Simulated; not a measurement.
# Rb4, PBE: a self-consistent calculation at fixed positions

Program: an electronic-structure code (development build), plane waves with its own PAW datasets. The cell is a known structure type with other elements put in, at an estimated volume. It was generated, and needn't be a real material.

## Input

Lengths are in Å, energies in eV and positions fractional. Keys for the starting density, mixing and convergence are left out.

```yaml
crystal:
  lattice:
    - [6.128016, 0.0, 0.0]
    - [0.0, 6.128016, 0.0]
    - [0.0, 0.0, 4.239681]
  atoms:
    - { symbol: Rb, position: [0.0, 0.0, 0.0] }
    - { symbol: Rb, position: [0.5, 0.5, 0.0] }
    - { symbol: Rb, position: [0.0, 0.5, 0.625] }
    - { symbol: Rb, position: [0.5, 0.0, 0.375] }
kpoints:
  mp_grid: { grid: [3, 3, 4], shift: [0.5, 0.5, 0.0] }
magnetization:
  spin_polarized: false
scf:
  occupations: { method: methfessel_paxton, width: 0.0452 }
  lower_state_search: "off"
hamiltonian:
  pseudopotentials: { kind: paw }
  xc: pbe
basis:
  ecutwfc: 420
```

## Result

- Free energy: -13065.8395 eV per cell, -3266.4599 eV per atom (its zero depends on the PAW datasets)
- Energy extrapolated to zero smearing: -13065.8387 eV per cell
- Valence electrons: 36
- k-points at the start of the run: 9
- Spin: not polarised

Electrons near each atom are the smooth valence density's integral over a sphere (radii in Å: Rb 1.40). The spheres may overlap, only waves up to 11 Å⁻¹ are summed, and the values aren't ionic charges.

| Atom | Electrons |
|---|---|
| Rb 1 | 7.51 |
| Rb 2 | 7.51 |
| Rb 3 | 7.51 |
| Rb 4 | 7.51 |

Long-wave Fourier components of the smooth valence density, as its integral over the cell times exp(-iG·r), in electrons:

| h k l | d, Å | Re | Im |
|---|---|---|---|
| 0 0 1 | 4.240 | 3.31 | 0.00 |
| 0 1 1 | 3.487 | 0.00 | -6.86 |
| 0 1 -1 | 3.487 | 0.00 | 6.86 |
| 1 0 1 | 3.487 | 0.00 | 6.86 |
| 1 0 -1 | 3.487 | 0.00 | -6.86 |
| 0 2 0 | 3.064 | 16.9 | 0.00 |
| 2 0 0 | 3.064 | 16.9 | 0.00 |
| 1 1 1 | 3.030 | 14.2 | 0.00 |
| 1 1 -1 | 3.030 | 14.2 | 0.00 |
| 1 -1 1 | 3.030 | 14.2 | 0.00 |
| 1 -1 -1 | 3.030 | 14.2 | 0.00 |
| 0 2 1 | 2.483 | 1.85 | 0.00 |
| 0 2 -1 | 2.483 | 1.85 | 0.00 |
| 2 0 1 | 2.483 | 1.85 | 0.00 |

This state isn't known to be the ground state.
